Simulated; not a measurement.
# Rb2Cu2Ho2S6, r2SCAN: a self-consistent calculation at fixed positions

Program: an electronic-structure code (development build), plane waves with its own PAW datasets. The cell is a known structure type with other elements put in, then strained and with its atoms displaced. It was generated, and needn't be a real material.

## Input

Lengths are in Å, energies in eV and positions fractional. Keys for the starting density, mixing and convergence are left out.

```yaml
crystal:
  lattice:
    - [3.751322, -0.025024, 0.00048]
    - [1.922825, -7.013715, 0.01138]
    - [-0.00126, 0.01553, -9.68734]
  atoms:
    - { symbol: Rb, position: [0.739479, 0.509949, 0.746712] }
    - { symbol: Rb, position: [0.229737, 0.484563, 0.265571] }
    - { symbol: Cu, position: [0.459211, 0.08691, 0.73969] }
    - { symbol: Cu, position: [0.538918, 0.928881, 0.250646] }
    - { symbol: Ho, position: [0.97231, 0.015335, 0.999419] }
    - { symbol: Ho, position: [0.974248, 0.01591, 0.51034] }
    - { symbol: S, position: [0.08745, 0.859459, 0.753459] }
    - { symbol: S, position: [0.913099, 0.123507, 0.254853] }
    - { symbol: S, position: [0.370435, 0.240615, 0.949985] }
    - { symbol: S, position: [0.627045, 0.763274, 0.447578] }
    - { symbol: S, position: [0.642923, 0.759059, 0.042431] }
    - { symbol: S, position: [0.361409, 0.244122, 0.542847] }
kpoints:
  mp_grid: { grid: [5, 3, 2], shift: [0.0, 0.5, 0.5] }
magnetization:
  spin_polarized: false
scf:
  occupations: { method: fermi_dirac, width: 0.0765 }
  lower_state_search: standard
hamiltonian:
  pseudopotentials: { kind: paw }
  xc: r2scan
basis:
  ecutwfc: 500
```

## Result

- Free energy: -47924.7154 eV per cell, -3993.7263 eV per atom (its zero depends on the PAW datasets)
- Energy extrapolated to zero smearing: -47924.5396 eV per cell
- Valence electrons: 134
- k-points at the start of the run: 15
- Spin: not polarised

Electrons near each atom are the smooth valence density's integral over a sphere (radii in Å: Rb 1.40, Cu 1.40, Ho 1.40, S 1.32). The spheres may overlap, only waves up to 11 Å⁻¹ are summed, and the values aren't ionic charges.

| Atom | Electrons |
|---|---|
| Rb 1 | 7.49 |
| Rb 2 | 7.51 |
| Cu 3 | 18.81 |
| Cu 4 | 18.87 |
| Ho 5 | 19.19 |
| Ho 6 | 19.20 |
| S 7 | 5.45 |
| S 8 | 5.53 |
| S 9 | 5.51 |
| S 10 | 5.43 |
| S 11 | 5.38 |
| S 12 | 5.58 |

Long-wave Fourier components of the smooth valence density, as its integral over the cell times exp(-iG·r), in electrons:

| h k l | d, Å | Re | Im |
|---|---|---|---|
| 0 0 1 | 9.687 | -2.21 | 1.30 |
| 0 1 0 | 7.001 | 62.4 | -5.14 |
| 0 1 -1 | 5.683 | -14.3 | 1.12 |
| 0 1 1 | 5.665 | 13.9 | 0.91 |
| 0 0 2 | 4.844 | -6.09 | -1.92 |
| 0 1 -2 | 3.989 | 11.2 | 2.11 |
| 0 1 2 | 3.977 | 8.55 | -5.96 |
| 1 1 0 | 3.635 | -5.55 | 3.88 |
| 1 0 0 | 3.611 | -3.48 | 4.92 |
| 0 2 0 | 3.500 | 41.9 | -6.94 |
| 1 1 -1 | 3.405 | 3.11 | -2.53 |
| 1 1 1 | 3.402 | -1.06 | 2.25 |
| 1 0 1 | 3.384 | 5.02 | 1.21 |
| 1 0 -1 | 3.383 | -2.96 | 0.96 |

This state isn't known to be the ground state.
